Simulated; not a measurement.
# YIr, HSE06: a self-consistent calculation at fixed positions

Program: an electronic-structure code (development build), plane waves with its own PAW datasets. The cell is a known structure type with other elements put in, at an estimated volume. It was generated, and needn't be a real material.

## Input

Lengths are in Å, energies in eV and positions fractional. Keys for the starting density, mixing and convergence are left out.

```yaml
crystal:
  lattice:
    - [0.0, 2.63658709, 2.63658709]
    - [2.63658709, 0.0, 2.63658709]
    - [2.63658709, 2.63658709, 0.0]
  atoms:
    - { symbol: "Y", position: [0.5, 0.5, 0.5], spin: 0.0 }
    - { symbol: Ir, position: [0.0, 0.0, 0.0], spin: 1.0 }
kpoints:
  mp_grid: { grid: [4, 4, 4], shift: [0, 0, 0] }
magnetization:
  spin_polarized: true
scf:
  occupations: { method: fermi_dirac, width: 0.0459 }
hamiltonian:
  pseudopotentials: { kind: paw }
  xc: hse06
basis:
  ecutwfc: 420
```

## Result

The hybrid ran on the mesh above. Its free energy and density were then corrected to a 6×6×6 mesh, by adding the change that a PBE run showed between the two meshes.

- Free energy: -15788.1841 eV per cell, -7894.0921 eV per atom (its zero depends on the PAW datasets)
- Valence electrons: 28
- k-points at the start of the run: 8
- Spin: collinear, with every site's spin moment under 0.01 μB

Electrons near each atom are the smooth valence density's integral over a sphere (radii in Å: Y 1.40, Ir 1.40). The spheres may overlap, only waves up to 11 Å⁻¹ are summed, and the values aren't ionic charges.

| Atom | Electrons |
|---|---|
| Y 1 | 9.42 |
| Ir 2 | 16.42 |

Long-wave Fourier components of the smooth valence density, as the integral over the cell of the density times exp(-iG·r), in electrons:

| h k l | d, Å | Re | Im |
|---|---|---|---|
| 0 1 0 | 3.045 | 4.85 | 0.00 |
| 1 0 0 | 3.045 | 4.85 | 0.00 |
| 1 1 1 | 3.045 | 4.85 | 0.00 |
| 0 0 1 | 3.045 | 4.85 | 0.00 |
| 0 1 1 | 2.637 | 13.2 | 0.00 |
| 1 0 1 | 2.637 | 13.2 | 0.00 |
| 1 1 0 | 2.637 | 13.2 | 0.00 |
| 1 -1 0 | 1.864 | 7.38 | 0.00 |
| 0 1 -1 | 1.864 | 7.38 | 0.00 |
| 1 0 -1 | 1.864 | 7.38 | 0.00 |
| 1 1 2 | 1.864 | 7.38 | 0.00 |
| 1 2 1 | 1.864 | 7.38 | 0.00 |
| 2 1 1 | 1.864 | 7.38 | 0.00 |
| 0 2 1 | 1.590 | 1.83 | 0.00 |

This state isn't known to be the ground state.
